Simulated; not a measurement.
# Ho2Si4Ru2, a composed functional: a self-consistent calculation at fixed positions

Program: an electronic-structure code (development build), plane waves with its own PAW datasets. The cell is a known structure type with other elements put in, then strained and with its atoms displaced. It was generated, and needn't be a real material.

## Input

Lengths are in Å, energies in eV and positions fractional. Keys for the starting density, mixing and convergence are left out.

```yaml
crystal:
  lattice:
    - [4.08861, 0.006893, -4.9e-05]
    - [2.030235, -8.347043, -0.028217]
    - [4.9e-05, -0.013678, -4.041299]
  atoms:
    - { symbol: Ho, position: [0.139802, 0.786427, 0.702256] }
    - { symbol: Ho, position: [0.881115, 0.220596, 0.232274] }
    - { symbol: Si, position: [0.282127, 0.493124, 0.237007] }
    - { symbol: Si, position: [0.756334, 0.515465, 0.725835] }
    - { symbol: Si, position: [0.485535, 0.080396, 0.723716] }
    - { symbol: Si, position: [0.537485, 0.920773, 0.296096] }
    - { symbol: Ru, position: [0.705791, 0.633418, 0.249867] }
    - { symbol: Ru, position: [0.321362, 0.36202, 0.740667] }
kpoints:
  mp_grid: { grid: [5, 2, 5], shift: [0.0, 0.0, 0.5] }
magnetization:
  spin_polarized: false
scf:
  occupations: { method: fermi_dirac, width: 0.0404 }
  lower_state_search: standard
hamiltonian:
  pseudopotentials: { kind: paw }
  xc: { exchange: r2scan, correlation: pbesol }
basis:
  ecutwfc: 500
```

## Result

- Free energy: -37044.3077 eV per cell, -4630.5385 eV per atom (its zero depends on the PAW datasets)
- Energy extrapolated to zero smearing: -37044.2054 eV per cell
- Valence electrons: 90
- k-points at the start of the run: 26
- Spin: not polarised

Electrons near each atom are the smooth valence density's integral over a sphere (radii in Å: Ho 1.40, Si 1.40, Ru 1.40). The spheres may overlap, only waves up to 11 Å⁻¹ are summed, and the values aren't ionic charges.

| Atom | Electrons |
|---|---|
| Ho 1 | 18.94 |
| Ho 2 | 18.91 |
| Si 3 | 4.15 |
| Si 4 | 4.23 |
| Si 5 | 3.68 |
| Si 6 | 3.67 |
| Ru 7 | 15.86 |
| Ru 8 | 15.76 |

Long-wave Fourier components of the smooth valence density, as its integral over the cell times exp(-iG·r), in electrons:

| h k l | d, Å | Re | Im |
|---|---|---|---|
| 0 1 0 | 8.350 | -12.5 | -0.30 |
| 0 2 0 | 4.175 | -26.7 | 1.00 |
| 0 0 1 | 4.041 | -4.82 | -0.60 |
| 1 0 0 | 3.974 | 9.10 | -0.38 |
| 1 1 0 | 3.968 | 12.1 | -1.32 |
| 0 1 1 | 3.647 | -11.4 | -4.88 |
| 0 1 -1 | 3.628 | 9.61 | -6.54 |
| 1 -1 0 | 3.301 | 1.56 | -1.16 |
| 1 2 0 | 3.290 | 9.25 | 0.03 |
| 0 2 1 | 2.914 | -25.2 | -2.51 |
| 0 2 -1 | 2.894 | 28.9 | -3.20 |
| 1 0 -1 | 2.836 | -34.6 | 6.96 |
| 1 1 1 | 2.834 | -29.8 | -1.20 |
| 1 0 1 | 2.831 | 33.2 | 1.31 |

This state isn't known to be the ground state.
